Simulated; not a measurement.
# Ho3TeN, PBE: a self-consistent calculation at fixed positions

Program: an electronic-structure code (development build), plane waves with its own PAW datasets. The cell is a known structure type with other elements put in, at an estimated volume. It was generated, and needn't be a real material.

## Input

Lengths are in Å, energies in eV and positions fractional. Keys for the starting density, mixing and convergence are left out.

```yaml
crystal:
  lattice:
    - [4.85962718, 0.0, 0.0]
    - [0.0, 4.85962718, 0.0]
    - [0.0, 0.0, 4.85962718]
  atoms:
    - { symbol: Ho, position: [0.5, 0.5, 0.0], spin: 4.0 }
    - { symbol: Ho, position: [0.0, 0.5, 0.5], spin: -4.0 }
    - { symbol: Ho, position: [0.5, 0.0, 0.5], spin: 4.0 }
    - { symbol: Te, position: [0.0, 0.0, 0.0], spin: 0.0 }
    - { symbol: "N", position: [0.5, 0.5, 0.5], spin: 0.0 }
kpoints:
  mp_grid: { grid: [4, 4, 4], shift: [0.5, 0.5, 0.5] }
magnetization:
  spin_polarized: true
scf:
  occupations: { method: fermi_dirac }
hamiltonian:
  pseudopotentials: { kind: paw }
  xc: pbe
basis:
  ecutwfc: 420
```

## Result

- Free energy: -41327.0032 eV per cell, -8265.4006 eV per atom (its zero depends on the PAW datasets)
- Energy extrapolated to zero smearing: -41326.8342 eV per cell
- Valence electrons: 84
- k-points at the start of the run: 32 (the crystal's symmetry wasn't imposed)
- Spin: collinear
- Total spin moment of the cell: about 3.4 μB

Electrons near each atom are the smooth valence density's integral over a sphere (radii in Å: Ho 1.40, Te 1.40, N 1.02). The spheres may overlap, only waves up to 11 Å⁻¹ are summed, and the values aren't ionic charges. The spin moments are the program's own, from other spheres that don't overlap.

| Atom | Electrons | Spin moment, μB |
|---|---|---|
| Ho 1 | 19.01 | 3.38 |
| Ho 2 | 19.01 | -3.40 |
| Ho 3 | 19.01 | 3.38 |
| Te 4 | 14.12 | -0.01 |
| N 5 | 4.81 | 0.00 |

Long-wave Fourier components of the smooth valence density, as its integral over the cell times exp(-iG·r), in electrons:

| h k l | d, Å | Re | Im |
|---|---|---|---|
| 0 0 1 | 4.860 | -9.00 | 0.00 |
| 0 1 0 | 4.860 | -9.00 | 0.00 |
| 1 0 0 | 4.860 | -9.01 | 0.00 |
| 0 1 1 | 3.436 | -0.40 | 0.00 |
| 0 1 -1 | 3.436 | -0.40 | 0.00 |
| 1 0 1 | 3.436 | -0.40 | 0.00 |
| 1 0 -1 | 3.436 | -0.40 | 0.00 |
| 1 1 0 | 3.436 | -0.40 | 0.00 |
| 1 -1 0 | 3.436 | -0.40 | 0.00 |
| 1 1 1 | 2.806 | 44.3 | 0.00 |
| 1 1 -1 | 2.806 | 44.3 | 0.00 |
| 1 -1 1 | 2.806 | 44.3 | 0.00 |
| 1 -1 -1 | 2.806 | 44.3 | 0.00 |
| 0 0 2 | 2.430 | 45.0 | 0.00 |

This state isn't known to be the ground state. An open f shell has many self-consistent states, and a run often ends in a higher one.
